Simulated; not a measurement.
# PGa, PBE: a self-consistent calculation at fixed positions

Program: an electronic-structure code (development build), plane waves with its own PAW datasets. The system is an isolated atom, molecule or cluster in a periodic box.

## Input

Lengths are in Å, energies in eV and positions fractional. Keys for the starting density, mixing and convergence are left out.

```yaml
crystal:
  lattice:
    - [12.911755, 0.0, 0.0]
    - [0.0, 12.911755, 0.0]
    - [0.0, 0.0, 12.911755]
  atoms:
    - { symbol: P, position: [0.5, 0.5, 0.414660452], spin: 1.0 }
    - { symbol: Ga, position: [0.5, 0.5, 0.585339548], spin: 0.0 }
kpoints:
  mp_grid: { grid: [1, 1, 1], shift: [0.0, 0.0, 0.0] }
magnetization:
  spin_polarized: true
scf:
  occupations: { method: fermi_dirac }
hamiltonian:
  pseudopotentials: { kind: paw }
  xc: pbe
basis:
  ecutwfc: 420
total_charge: -1
```

## Result

- Free energy: -4538.1972 eV per cell, -2269.0986 eV per atom (its zero depends on the PAW datasets)
- Energy extrapolated to zero smearing: -4538.1167 eV per cell
- Valence electrons: 19
- k-points at the start of the run: 1
- Spin: collinear
- Total spin moment of the cell: about 0.9 μB

Electrons near each atom are the smooth valence density's integral over a sphere (radii in Å: P 1.39, Ga 1.40). The spheres may overlap, only waves up to 11 Å⁻¹ are summed, and the values aren't ionic charges. The spin moments are the program's own, from other spheres that don't overlap.

| Atom | Electrons | Spin moment, μB |
|---|---|---|
| P 1 | 4.20 | 0.23 |
| Ga 2 | 11.86 | 0.07 |

Long-wave Fourier components of the smooth valence density, as its integral over the cell times exp(-iG·r), in electrons:

| h k l | d, Å | Re | Im |
|---|---|---|---|
| 0 0 1 | 12.912 | -15.6 | 3.89 |
| 0 1 0 | 12.912 | -18.2 | 0.00 |
| 1 0 0 | 12.912 | -18.2 | 0.00 |
| 0 1 1 | 9.130 | 14.9 | -3.90 |
| 0 1 -1 | 9.130 | 14.9 | 3.90 |
| 1 0 1 | 9.130 | 14.9 | -3.90 |
| 1 0 -1 | 9.130 | 14.9 | 3.90 |
| 1 1 0 | 9.130 | 17.4 | 0.00 |
| 1 -1 0 | 9.130 | 17.4 | 0.00 |
| 1 1 1 | 7.455 | -14.3 | 3.90 |
| 1 1 -1 | 7.455 | -14.3 | -3.90 |
| 1 -1 1 | 7.455 | -14.3 | 3.90 |
| 1 -1 -1 | 7.455 | -14.3 | -3.90 |
| 0 0 2 | 6.456 | 7.67 | -6.53 |

This state isn't known to be the ground state.
